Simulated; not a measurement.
# Pt4Si3BGd2, a composed functional: a self-consistent calculation at fixed positions

Program: an electronic-structure code (development build), plane waves with its own PAW datasets. The cell is a crystal's, with a point defect. It was generated, and needn't be a real material.

## Input

Lengths are in Å, energies in eV and positions fractional. Keys for the starting density, mixing and convergence are left out.

```yaml
crystal:
  lattice:
    - [4.265314, -0.020192, 0.058136]
    - [-0.020192, 4.18066, 0.104699]
    - [0.136384, 0.245617, 9.374275]
  atoms:
    - { symbol: Pt, position: [0.981251, 0.966368, 0.983886] }
    - { symbol: Pt, position: [0.544252, 0.495158, 0.014557] }
    - { symbol: Si, position: [0.902358, 0.984951, 0.484828] }
    - { symbol: B, position: [0.438461, 0.604866, 0.490114] }
    - { symbol: Pt, position: [0.059016, 0.539244, 0.378782] }
    - { symbol: Pt, position: [0.527009, 0.052993, 0.618526] }
    - { symbol: Si, position: [0.008678, 0.497579, 0.152302] }
    - { symbol: Si, position: [0.498121, 0.975259, 0.831301] }
    - { symbol: Gd, position: [0.026907, 0.491184, 0.765208] }
    - { symbol: Gd, position: [0.505449, 0.053742, 0.248288] }
kpoints:
  mp_grid: { grid: [4, 4, 2], shift: [0.5, 0.5, 0.5] }
magnetization:
  spin_polarized: false
scf:
  occupations: { method: fermi_dirac, width: 0.1026 }
  lower_state_search: standard
hamiltonian:
  pseudopotentials: { kind: paw }
  xc: { exchange: r2scan, correlation: pbesol }
basis:
  ecutwfc: 500
```

## Result

- Free energy: -70986.4875 eV per cell, -7098.6488 eV per atom (its zero depends on the PAW datasets)
- Energy extrapolated to zero smearing: -70986.3317 eV per cell
- Valence electrons: 123
- k-points at the start of the run: 16
- Spin: not polarised

Electrons near each atom are the smooth valence density's integral over a sphere (radii in Å: Pt 1.40, Si 1.40, B 1.15, Gd 1.40). The spheres may overlap, only waves up to 11 Å⁻¹ are summed, and the values aren't ionic charges.

| Atom | Electrons |
|---|---|
| Pt 1 | 17.20 |
| Pt 2 | 17.21 |
| Si 3 | 4.39 |
| B 4 | 2.74 |
| Pt 5 | 17.63 |
| Pt 6 | 17.69 |
| Si 7 | 4.10 |
| Si 8 | 4.38 |
| Gd 9 | 15.90 |
| Gd 10 | 15.95 |

Long-wave Fourier components of the smooth valence density, as its integral over the cell times exp(-iG·r), in electrons:

| h k l | d, Å | Re | Im |
|---|---|---|---|
| 0 0 1 | 9.362 | 8.36 | -0.44 |
| 0 0 2 | 4.681 | 4.93 | 3.18 |
| 1 0 0 | 4.264 | -0.66 | 1.34 |
| 0 1 0 | 4.176 | -0.87 | -2.09 |
| 1 0 1 | 3.923 | 0.39 | 13.4 |
| 0 1 1 | 3.889 | -0.73 | 0.28 |
| 1 0 -1 | 3.839 | 4.59 | -0.79 |
| 0 1 -1 | 3.743 | -2.90 | 3.55 |
| 0 1 2 | 3.199 | -7.15 | -10.5 |
| 1 0 2 | 3.198 | 6.92 | 32.6 |
| 0 0 3 | 3.121 | 27.7 | 0.11 |
| 1 0 -2 | 3.108 | -6.44 | -20.1 |
| 0 1 -2 | 3.040 | 7.39 | 23.7 |
| 1 -1 0 | 3.000 | -21.2 | -3.54 |

This state isn't known to be the ground state.
